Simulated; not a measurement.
# S8Ta2B2, r2SCAN: a self-consistent calculation at fixed positions

Program: an electronic-structure code (development build), plane waves with its own PAW datasets. The cell is a known structure type with other elements put in, at an estimated volume, with no exact symmetry. It was generated, and needn't be a real material.

## Input

Lengths are in Å, energies in eV and positions fractional. Keys for the starting density, mixing and convergence are left out.

```yaml
crystal:
  lattice:
    - [-3.84925769, 3.8547882, 3.34775509]
    - [3.9197077, -3.89073404, 3.4682514]
    - [3.89397408, 3.93545043, -3.38846366]
  atoms:
    - { symbol: S, position: [0.491117, 0.323983, 0.175069] }
    - { symbol: S, position: [0.074695, 0.399966, 0.326731] }
    - { symbol: S, position: [0.139802, 0.309554, 0.8189] }
    - { symbol: S, position: [0.077936, 0.740354, 0.672279] }
    - { symbol: S, position: [0.251618, 0.925838, 0.329619] }
    - { symbol: S, position: [0.676303, 0.510928, 0.834121] }
    - { symbol: S, position: [0.604232, 0.924737, 0.669151] }
    - { symbol: S, position: [0.676877, 0.844438, 0.16531] }
    - { symbol: Ta, position: [0.006675, 0.002324, 0.000703] }
    - { symbol: Ta, position: [0.742782, 0.244791, 0.503025] }
    - { symbol: B, position: [0.496379, 0.49798, 0.995932] }
    - { symbol: B, position: [0.252271, 0.753941, 0.502828] }
kpoints:
  mp_grid: { grid: [4, 4, 3], shift: [0.5, 0.5, 0.5] }
magnetization:
  spin_polarized: false
scf:
  occupations: { method: fermi_dirac }
  lower_state_search: "off"
hamiltonian:
  pseudopotentials: { kind: paw }
  xc: r2scan
basis:
  ecutwfc: 500
```

## Result

- Free energy: -27454.8635 eV per cell, -2287.9053 eV per atom (its zero depends on the PAW datasets)
- Energy extrapolated to zero smearing: -27454.8607 eV per cell
- Valence electrons: 80
- k-points at the start of the run: 24
- Spin: not polarised

Electrons near each atom are the smooth valence density's integral over a sphere (radii in Å: S 1.32, Ta 1.40, B 1.15). The spheres may overlap, only waves up to 11 Å⁻¹ are summed, and the values aren't ionic charges.

| Atom | Electrons |
|---|---|
| S 1 | 5.62 |
| S 2 | 5.56 |
| S 3 | 5.62 |
| S 4 | 5.66 |
| S 5 | 5.65 |
| S 6 | 5.68 |
| S 7 | 5.64 |
| S 8 | 5.62 |
| Ta 9 | 11.00 |
| Ta 10 | 10.95 |
| B 11 | 3.81 |
| B 12 | 3.81 |

Long-wave Fourier components of the smooth valence density, as its integral over the cell times exp(-iG·r), in electrons:

| h k l | d, Å | Re | Im |
|---|---|---|---|
| 0 0 1 | 5.548 | -0.06 | 0.30 |
| 1 -1 0 | 5.484 | 0.54 | -0.08 |
| 0 1 0 | 5.189 | 6.52 | -6.08 |
| 0 1 -1 | 5.156 | 5.62 | 5.95 |
| 1 0 0 | 5.102 | 5.87 | 5.57 |
| 1 0 -1 | 5.084 | 6.74 | -6.13 |
| 1 -1 -1 | 3.906 | 26.9 | 0.03 |
| 1 -1 1 | 3.895 | 26.1 | -0.53 |
| 1 1 -1 | 3.407 | -0.34 | -1.39 |
| 0 1 1 | 3.137 | 0.31 | 0.68 |
| 1 -2 0 | 3.126 | 0.22 | -0.21 |
| 1 -2 1 | 3.115 | 0.32 | 0.38 |
| 0 1 -2 | 3.115 | 1.05 | -0.05 |
| 1 0 1 | 3.114 | 0.47 | -0.27 |

This state isn't known to be the ground state.
